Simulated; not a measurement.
# Cs2Y2Cd2S6, PBE: a self-consistent calculation at fixed positions

Program: an electronic-structure code (development build), plane waves with its own PAW datasets. The cell is disordered. It was generated, and needn't be a real material.

## Input

Lengths are in Å, energies in eV and positions fractional. Keys for the starting density, mixing and convergence are left out.

```yaml
crystal:
  lattice:
    - [8.19808, 1.861746, 0.561214]
    - [-1.253299, 7.213459, -0.328798]
    - [-0.103419, -0.006956, 5.70794]
  atoms:
    - { symbol: Cs, position: [0.168293, 0.270922, 0.641846] }
    - { symbol: Cs, position: [0.505485, 0.383732, 0.122052] }
    - { symbol: "Y", position: [0.051378, 0.960826, 0.13239] }
    - { symbol: "Y", position: [0.722043, 0.980494, 0.797401] }
    - { symbol: Cd, position: [0.825188, 0.563311, 0.659949] }
    - { symbol: Cd, position: [0.423707, 0.86098, 0.11168] }
    - { symbol: S, position: [0.009859, 0.460534, 0.143612] }
    - { symbol: S, position: [0.20216, 0.644029, 0.347533] }
    - { symbol: S, position: [0.805609, 0.200916, 0.393298] }
    - { symbol: S, position: [0.04634, 0.850111, 0.626049] }
    - { symbol: S, position: [0.580228, 0.730657, 0.466374] }
    - { symbol: S, position: [0.33292, 0.846968, 0.668566] }
kpoints:
  mp_grid: { grid: [2, 3, 3], shift: [0.0, 0.5, 0.5] }
magnetization:
  spin_polarized: false
scf:
  occupations: { method: fermi_dirac }
  lower_state_search: "off"
hamiltonian:
  pseudopotentials: { kind: paw }
  xc: pbe
basis:
  ecutwfc: 420
```

## Result

- Free energy: -40964.2121 eV per cell, -3413.6843 eV per atom (its zero depends on the PAW datasets)
- Energy extrapolated to zero smearing: -40964.1282 eV per cell
- Valence electrons: 116
- k-points at the start of the run: 10
- Spin: not polarised

Electrons near each atom are the smooth valence density's integral over a sphere (radii in Å: Cs 1.40, Y 1.40, Cd 1.40, S 1.32). The spheres may overlap, only waves up to 11 Å⁻¹ are summed, and the values aren't ionic charges.

| Atom | Electrons |
|---|---|
| Cs 1 | 6.72 |
| Cs 2 | 6.71 |
| Y 3 | 8.73 |
| Y 4 | 8.73 |
| Cd 5 | 18.62 |
| Cd 6 | 18.75 |
| S 7 | 5.09 |
| S 8 | 5.25 |
| S 9 | 5.19 |
| S 10 | 5.32 |
| S 11 | 5.25 |
| S 12 | 5.21 |

Long-wave Fourier components of the smooth valence density, as its integral over the cell times exp(-iG·r), in electrons:

| h k l | d, Å | Re | Im |
|---|---|---|---|
| 1 0 0 | 8.405 | 2.23 | 4.22 |
| 0 1 0 | 7.313 | 5.47 | 24.4 |
| 0 0 1 | 5.696 | -1.32 | 1.60 |
| 1 1 0 | 5.660 | -5.57 | -22.5 |
| 1 -1 0 | 5.384 | -14.5 | -2.32 |
| 1 0 1 | 4.831 | -33.2 | 1.34 |
| 1 0 -1 | 4.608 | 5.08 | -22.5 |
| 0 1 -1 | 4.596 | 16.8 | 8.25 |
| 0 1 1 | 4.398 | 15.6 | -6.18 |
| 2 0 0 | 4.202 | 2.16 | 12.7 |
| 1 -1 1 | 4.049 | 4.69 | 15.4 |
| 1 1 -1 | 4.017 | 6.86 | 18.1 |
| 1 1 1 | 4.013 | 2.88 | -18.2 |
| 1 -1 -1 | 3.790 | -16.2 | -2.92 |

This state isn't known to be the ground state.
